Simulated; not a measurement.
# GeZn, PBE: a self-consistent calculation at fixed positions

Program: an electronic-structure code (development build), plane waves with its own PAW datasets. The system is an isolated atom, molecule or cluster in a periodic box.

## Input

Lengths are in Å, energies in eV and positions fractional. Keys for the starting density, mixing and convergence are left out.

```yaml
crystal:
  lattice:
    - [11.244592, 0.0, 0.0]
    - [0.0, 7.407762, 0.0]
    - [0.0, 0.0, 7.502184]
  atoms:
    - { symbol: Ge, position: [0.418627, 0.732468, 0.056594] }
    - { symbol: Zn, position: [0.642868, 0.943009, 0.961748] }
kpoints:
  mp_grid: { grid: [1, 1, 1], shift: [0.0, 0.0, 0.0] }
magnetization:
  spin_polarized: false
scf:
  occupations: { method: fermi_dirac }
  lower_state_search: "off"
hamiltonian:
  pseudopotentials: { kind: paw }
  xc: pbe
basis:
  ecutwfc: 420
```

## Result

- Free energy: -7609.2622 eV per cell, -3804.6311 eV per atom (its zero depends on the PAW datasets)
- Energy extrapolated to zero smearing: -7609.0749 eV per cell
- Valence electrons: 26
- k-points at the start of the run: 1
- Spin: not polarised

Electrons near each atom are the smooth valence density's integral over a sphere (radii in Å: Ge 1.40, Zn 1.40). The spheres may overlap, only waves up to 11 Å⁻¹ are summed, and the values aren't ionic charges.

| Atom | Electrons |
|---|---|
| Ge 1 | 12.34 |
| Zn 2 | 10.80 |

Long-wave Fourier components of the smooth valence density, as its integral over the cell times exp(-iG·r), in electrons:

| h k l | d, Å | Re | Im |
|---|---|---|---|
| 1 0 0 | 11.245 | -19.0 | 2.43 |
| 0 0 1 | 7.502 | 22.9 | -1.86 |
| 0 1 0 | 7.408 | 9.00 | 16.8 |
| 1 0 1 | 6.241 | -20.9 | 4.67 |
| 1 0 -1 | 6.241 | -12.7 | 0.25 |
| 1 1 0 | 6.186 | -1.99 | -4.70 |
| 1 -1 0 | 6.186 | -8.22 | 21.8 |
| 2 0 0 | 5.622 | 4.08 | 0.12 |
| 0 1 1 | 5.271 | 11.5 | 17.6 |
| 0 1 -1 | 5.271 | 4.96 | 12.0 |
| 1 1 1 | 4.773 | -6.66 | -8.32 |
| 1 1 -1 | 4.773 | 2.46 | 0.52 |
| 1 -1 1 | 4.773 | -5.89 | 20.3 |
| 1 -1 -1 | 4.773 | -8.78 | 18.6 |

This state isn't known to be the ground state.
